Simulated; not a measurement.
# TbN2, PBE0: a self-consistent calculation at fixed positions

Program: an electronic-structure code (development build), plane waves with its own PAW datasets. The cell is a known structure type with other elements put in, at an estimated volume. It was generated, and needn't be a real material.

## Input

Lengths are in Å, energies in eV and positions fractional. Keys for the starting density, mixing and convergence are left out.

```yaml
crystal:
  lattice:
    - [0.0, 2.780562, 2.780562]
    - [2.780562, 0.0, 2.780562]
    - [2.780562, 2.780562, 0.0]
  atoms:
    - { symbol: Tb, position: [0.0, 0.0, 0.0], spin: 6.0 }
    - { symbol: "N", position: [0.25, 0.25, 0.25], spin: 0.0 }
    - { symbol: "N", position: [0.75, 0.75, 0.75], spin: 0.0 }
kpoints:
  mp_grid: { grid: [6, 6, 6], shift: [0, 0, 0] }
magnetization:
  spin_polarized: true
scf:
  occupations: { method: fermi_dirac }
hamiltonian:
  pseudopotentials: { kind: paw }
  xc: pbe0
basis:
  ecutwfc: 420
```

## Result

- Free energy: -10710.3381 eV per cell, -3570.1127 eV per atom (its zero depends on the PAW datasets)
- Energy extrapolated to zero smearing: -10710.3346 eV per cell
- Valence electrons: 29
- k-points at the start of the run: 16
- Spin: collinear
- Total spin moment of the cell: about 3.0 μB

Electrons near each atom are the smooth valence density's integral over a sphere (radii in Å: Tb 1.40, N 1.02). The spheres may overlap, only waves up to 11 Å⁻¹ are summed, and the values aren't ionic charges. The spin moments are the program's own, from other spheres that don't overlap.

| Atom | Electrons | Spin moment, μB |
|---|---|---|
| Tb 1 | 16.83 | 5.87 |
| N 2 | 4.58 | -1.39 |
| N 3 | 4.58 | -1.39 |

Long-wave Fourier components of the smooth valence density, as its integral over the cell times exp(-iG·r), in electrons:

| h k l | d, Å | Re | Im |
|---|---|---|---|
| 0 1 0 | 3.211 | 12.1 | 0.00 |
| 1 0 0 | 3.211 | 12.1 | 0.00 |
| 1 1 1 | 3.211 | 12.1 | 0.00 |
| 0 0 1 | 3.211 | 12.1 | 0.00 |
| 0 1 1 | 2.781 | 4.50 | 0.00 |
| 1 0 1 | 2.781 | 4.50 | 0.00 |
| 1 1 0 | 2.781 | 4.50 | 0.00 |
| 1 1 2 | 1.966 | 11.3 | 0.00 |
| 1 -1 0 | 1.966 | 11.3 | 0.00 |
| 0 1 -1 | 1.966 | 11.3 | 0.00 |
| 1 0 -1 | 1.966 | 11.3 | 0.00 |
| 1 2 1 | 1.966 | 11.3 | 0.00 |
| 2 1 1 | 1.966 | 11.3 | 0.00 |
| 0 2 1 | 1.677 | 5.73 | 0.00 |

This state isn't known to be the ground state. A hybrid can settle in a wrong state on a partly filled d or f shell, so these values are doubtful.
